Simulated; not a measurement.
# Pr2Ir4, PBE: a self-consistent calculation at fixed positions

Program: an electronic-structure code (development build), plane waves with its own PAW datasets. The cell matches entry 1523725 of the Crystallography Open Database, at 1.012 times its volume per atom.

## Input

Lengths are in Å, energies in eV and positions fractional. Keys for the starting density, mixing and convergence are left out.

```yaml
crystal:
  lattice:
    - [0.0, 3.8251042, 3.8251042]
    - [3.8251042, 0.0, 3.8251042]
    - [3.8251042, 3.8251042, 0.0]
  atoms:
    - { symbol: Pr, position: [0.0, 0.0, 0.0], spin: 2.0 }
    - { symbol: Pr, position: [0.25, 0.25, 0.25], spin: 2.0 }
    - { symbol: Ir, position: [0.625, 0.625, 0.625], spin: 1.0 }
    - { symbol: Ir, position: [0.125, 0.625, 0.625], spin: 1.0 }
    - { symbol: Ir, position: [0.625, 0.625, 0.125], spin: 1.0 }
    - { symbol: Ir, position: [0.625, 0.125, 0.625], spin: 1.0 }
kpoints:
  mp_grid: { grid: [4, 4, 4], shift: [0.0, 0.0, 0.0] }
magnetization:
  spin_polarized: true
scf:
  occupations: { method: fermi_dirac, width: 0.0267 }
hamiltonian:
  pseudopotentials: { kind: paw }
  xc: pbe
basis:
  ecutwfc: 420
```

## Result

- Free energy: -61614.7770 eV per cell, -10269.1295 eV per atom (its zero depends on the PAW datasets)
- Energy extrapolated to zero smearing: -61614.7669 eV per cell
- Valence electrons: 94
- k-points at the start of the run: 36 (the crystal's symmetry wasn't imposed)
- Spin: collinear
- Total spin moment of the cell: about 3.6 μB

Electrons near each atom are the smooth valence density's integral over a sphere (radii in Å: Pr 1.40, Ir 1.40). The spheres may overlap, only waves up to 11 Å⁻¹ are summed, and the values aren't ionic charges. The spin moments are the program's own, from other spheres that don't overlap.

| Atom | Electrons | Spin moment, μB |
|---|---|---|
| Pr 1 | 10.55 | 1.94 |
| Pr 2 | 10.55 | 1.94 |
| Ir 3 | 16.07 | -0.15 |
| Ir 4 | 16.07 | -0.15 |
| Ir 5 | 16.07 | -0.15 |
| Ir 6 | 16.07 | -0.15 |

Long-wave Fourier components of the smooth valence density, as its integral over the cell times exp(-iG·r), in electrons:

| h k l | d, Å | Re | Im |
|---|---|---|---|
| 0 0 1 | 4.417 | -10.1 | 10.1 |
| 0 1 0 | 4.417 | -10.1 | 10.1 |
| 1 0 0 | 4.417 | -10.1 | 10.1 |
| 1 1 1 | 4.417 | -10.1 | -10.1 |
| 0 1 -1 | 2.705 | 9.35 | 0.00 |
| 1 0 -1 | 2.705 | 9.35 | 0.00 |
| 1 1 2 | 2.705 | 9.35 | 0.00 |
| 1 2 1 | 2.705 | 9.35 | 0.00 |
| 1 -1 0 | 2.705 | 9.35 | 0.00 |
| 2 1 1 | 2.705 | 9.35 | 0.00 |
| 0 1 2 | 2.307 | 13.7 | 13.7 |
| 0 2 1 | 2.307 | 13.7 | 13.7 |
| 1 0 2 | 2.307 | 13.7 | 13.7 |
| 1 1 -1 | 2.307 | 13.7 | -13.7 |

This state isn't known to be the ground state. An open f shell has many self-consistent states, and a run often ends in a higher one.
